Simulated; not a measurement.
# In5IrYb, PBE +U: a self-consistent calculation at fixed positions

Program: an electronic-structure code (development build), plane waves with its own PAW datasets. The cell matches entry 7222791 of the Crystallography Open Database, at 0.976 times its volume per atom.

## Input

Lengths are in Å, energies in eV and positions fractional. Keys for the starting density, mixing and convergence are left out.

```yaml
crystal:
  lattice:
    - [4.58177804, 0.0, 0.0]
    - [0.0, 4.58177804, 0.0]
    - [0.0, 0.0, 7.34149693]
  atoms:
    - { symbol: In, position: [0.5, 0.5, 0.0] }
    - { symbol: Ir, position: [0.0, 0.0, 0.5] }
    - { symbol: In, position: [0.5, 0.0, 0.29974] }
    - { symbol: In, position: [0.0, 0.5, 0.29974] }
    - { symbol: In, position: [0.5, 0.0, 0.70026] }
    - { symbol: In, position: [0.0, 0.5, 0.70026] }
    - { symbol: Yb, position: [0.0, 0.0, 0.0] }
kpoints:
  mp_grid: { grid: [4, 4, 3], shift: [0.5, 0.5, 0.5] }
magnetization:
  spin_polarized: true
scf:
  occupations: { method: cold, width: 0.1417 }
hamiltonian:
  pseudopotentials: { kind: paw }
  xc: pbe
  hubbard:
    projectors: all-electron-ortho-atomic
    sites: [{ species: Yb, l: f, u_eff: 5.76 }]
basis:
  ecutwfc: 420
```

## Result

- Free energy: -53721.1725 eV per cell, -7674.4532 eV per atom (its zero depends on the PAW datasets)
- Energy extrapolated to zero smearing: -53721.1735 eV per cell
- Valence electrons: 106
- k-points at the start of the run: 6
- Spin: collinear, with every site's spin moment under 0.01 μB

Electrons near each atom are the smooth valence density's integral over a sphere (radii in Å: In 1.40, Ir 1.40, Yb 1.40). The spheres may overlap, only waves up to 11 Å⁻¹ are summed, and the values aren't ionic charges.

| Atom | Electrons |
|---|---|
| In 1 | 11.54 |
| Ir 2 | 16.11 |
| In 3 | 11.58 |
| In 4 | 11.58 |
| In 5 | 11.58 |
| In 6 | 11.58 |
| Yb 7 | 22.21 |

Eigenvalues of the Hubbard occupation matrices (spin up; spin down):

- Yb 7 4f: 0.98 0.99 0.99 0.99 0.99 1.00 1.00; 0.98 0.99 0.99 0.99 0.99 1.00 1.00

Long-wave Fourier components of the smooth valence density, as the integral over the cell of the density times exp(-iG·r), in electrons:

| h k l | d, Å | Re | Im |
|---|---|---|---|
| 0 0 1 | 7.341 | 4.07 | 0.00 |
| 0 1 0 | 4.582 | 23.5 | 0.00 |
| 1 0 0 | 4.582 | 23.5 | 0.00 |
| 0 1 1 | 3.887 | -2.75 | 0.00 |
| 0 1 -1 | 3.887 | -2.75 | 0.00 |
| 1 0 1 | 3.887 | -2.75 | 0.00 |
| 1 0 -1 | 3.887 | -2.75 | 0.00 |
| 0 0 2 | 3.671 | 10.5 | 0.00 |
| 1 1 0 | 3.240 | 3.75 | 0.00 |
| 1 -1 0 | 3.240 | 3.75 | 0.00 |
| 1 1 1 | 2.964 | 23.2 | 0.00 |
| 1 1 -1 | 2.964 | 23.2 | 0.00 |
| 1 -1 1 | 2.964 | 23.2 | 0.00 |
| 1 -1 -1 | 2.964 | 23.2 | 0.00 |

This state isn't known to be the ground state.
